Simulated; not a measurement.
# Li2SBr6, PBE: a self-consistent calculation at fixed positions

Program: an electronic-structure code (development build), plane waves with its own PAW datasets. The cell is a known structure type with other elements put in, at an estimated volume. It was generated, and needn't be a real material.

## Input

Lengths are in Å, energies in eV and positions fractional. Keys for the starting density, mixing and convergence are left out.

```yaml
crystal:
  lattice:
    - [0.0, 4.889846, 4.889846]
    - [4.889846, 0.0, 4.889846]
    - [4.889846, 4.889846, 0.0]
  atoms:
    - { symbol: Li, position: [0.25, 0.25, 0.25] }
    - { symbol: Li, position: [0.75, 0.75, 0.75] }
    - { symbol: S, position: [0.0, 0.0, 0.0] }
    - { symbol: Br, position: [0.755, 0.245, 0.245] }
    - { symbol: Br, position: [0.245, 0.755, 0.245] }
    - { symbol: Br, position: [0.245, 0.755, 0.755] }
    - { symbol: Br, position: [0.755, 0.245, 0.755] }
    - { symbol: Br, position: [0.245, 0.245, 0.755] }
    - { symbol: Br, position: [0.755, 0.755, 0.245] }
kpoints:
  mp_grid: { grid: [3, 3, 3], shift: [0.0, 0.0, 0.0] }
magnetization:
  spin_polarized: false
scf:
  occupations: { method: fermi_dirac }
  lower_state_search: "off"
hamiltonian:
  pseudopotentials: { kind: paw }
  xc: pbe
basis:
  ecutwfc: 420
```

## Result

- Free energy: -18014.2039 eV per cell, -2001.5782 eV per atom (its zero depends on the PAW datasets)
- Energy extrapolated to zero smearing: -18014.2036 eV per cell
- Valence electrons: 54
- k-points at the start of the run: 4
- Spin: not polarised

Electrons near each atom are the smooth valence density's integral over a sphere (radii in Å: Li 1.40, S 1.32, Br 1.40). The spheres may overlap, only waves up to 11 Å⁻¹ are summed, and the values aren't ionic charges.

| Atom | Electrons |
|---|---|
| Li 1 | 2.10 |
| Li 2 | 2.10 |
| S 3 | 5.36 |
| Br 4 | 6.08 |
| Br 5 | 6.08 |
| Br 6 | 6.08 |
| Br 7 | 6.08 |
| Br 8 | 6.08 |
| Br 9 | 6.08 |

Long-wave Fourier components of the smooth valence density, as its integral over the cell times exp(-iG·r), in electrons:

| h k l | d, Å | Re | Im |
|---|---|---|---|
| 0 0 1 | 5.646 | 5.59 | 0.00 |
| 0 1 0 | 5.646 | 5.59 | 0.00 |
| 1 0 0 | 5.646 | 5.59 | 0.00 |
| 1 1 1 | 5.646 | 5.59 | 0.00 |
| 0 1 1 | 4.890 | 9.87 | 0.00 |
| 1 0 1 | 4.890 | 9.87 | 0.00 |
| 1 1 0 | 4.890 | 9.87 | 0.00 |
| 1 2 1 | 3.458 | -0.72 | 0.00 |
| 2 1 1 | 3.458 | -0.72 | 0.00 |
| 0 1 -1 | 3.458 | -0.72 | 0.00 |
| 1 0 -1 | 3.458 | -0.72 | 0.00 |
| 1 1 2 | 3.458 | -0.72 | 0.00 |
| 1 -1 0 | 3.458 | -0.72 | 0.00 |
| 0 1 2 | 2.949 | 2.19 | 0.00 |

This state isn't known to be the ground state.
